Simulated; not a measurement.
# Ge4Au4Pb2, a composed functional: a self-consistent calculation at fixed positions

Program: an electronic-structure code (development build), plane waves with its own PAW datasets. The cell is a known structure type with other elements put in, at an estimated volume. It was generated, and needn't be a real material.

## Input

Lengths are in Å, energies in eV and positions fractional. Keys for the starting density, mixing and convergence are left out.

```yaml
crystal:
  lattice:
    - [7.714581, 0.0, 0.0]
    - [0.0, 7.714581, 0.0]
    - [0.0, 0.0, 3.67148]
  atoms:
    - { symbol: Ge, position: [0.1733, 0.6733, 0.5] }
    - { symbol: Ge, position: [0.3267, 0.1733, 0.5] }
    - { symbol: Ge, position: [0.8267, 0.3267, 0.5] }
    - { symbol: Ge, position: [0.6733, 0.8267, 0.5] }
    - { symbol: Au, position: [0.62284, 0.12284, 0.0] }
    - { symbol: Au, position: [0.87716, 0.62284, 0.0] }
    - { symbol: Au, position: [0.37716, 0.87716, 0.0] }
    - { symbol: Au, position: [0.12284, 0.37716, 0.0] }
    - { symbol: Pb, position: [0.0, 0.0, 0.0] }
    - { symbol: Pb, position: [0.5, 0.5, 0.0] }
kpoints:
  mp_grid: { grid: [3, 3, 5], shift: [0.0, 0.0, 0.0] }
magnetization:
  spin_polarized: false
scf:
  occupations: { method: cold, width: 0.2743 }
  lower_state_search: "off"
hamiltonian:
  pseudopotentials: { kind: paw }
  xc: { exchange: rpw86, correlation: pbe }
basis:
  ecutwfc: 420
```

## Result

- Free energy: -94200.8164 eV per cell, -9420.0816 eV per atom (its zero depends on the PAW datasets)
- Energy extrapolated to zero smearing: -94200.8113 eV per cell
- Valence electrons: 160
- k-points at the start of the run: 9
- Spin: not polarised

Electrons near each atom are the smooth valence density's integral over a sphere (radii in Å: Ge 1.40, Au 1.40, Pb 1.40). The spheres may overlap, only waves up to 11 Å⁻¹ are summed, and the values aren't ionic charges.

| Atom | Electrons |
|---|---|
| Ge 1 | 12.61 |
| Ge 2 | 12.61 |
| Ge 3 | 12.61 |
| Ge 4 | 12.61 |
| Au 5 | 17.82 |
| Au 6 | 17.82 |
| Au 7 | 17.82 |
| Au 8 | 17.82 |
| Pb 9 | 11.96 |
| Pb 10 | 11.96 |

Long-wave Fourier components of the smooth valence density, as its integral over the cell times exp(-iG·r), in electrons:

| h k l | d, Å | Re | Im |
|---|---|---|---|
| 1 1 0 | 5.455 | -21.4 | 0.00 |
| 1 -1 0 | 5.455 | -21.4 | 0.00 |
| 0 2 0 | 3.857 | -4.81 | 0.00 |
| 2 0 0 | 3.857 | -4.81 | 0.00 |
| 0 0 1 | 3.671 | 29.7 | 0.00 |
| 1 2 0 | 3.450 | 6.37 | 0.00 |
| 1 -2 0 | 3.450 | -6.37 | 0.00 |
| 2 1 0 | 3.450 | -6.37 | 0.00 |
| 2 -1 0 | 3.450 | 6.37 | 0.00 |
| 1 1 1 | 3.046 | -0.85 | 0.00 |
| 1 1 -1 | 3.046 | -0.85 | 0.00 |
| 1 -1 1 | 3.046 | -0.85 | 0.00 |
| 1 -1 -1 | 3.046 | -0.85 | 0.00 |
| 2 2 0 | 2.728 | 25.2 | 0.00 |

This state isn't known to be the ground state.
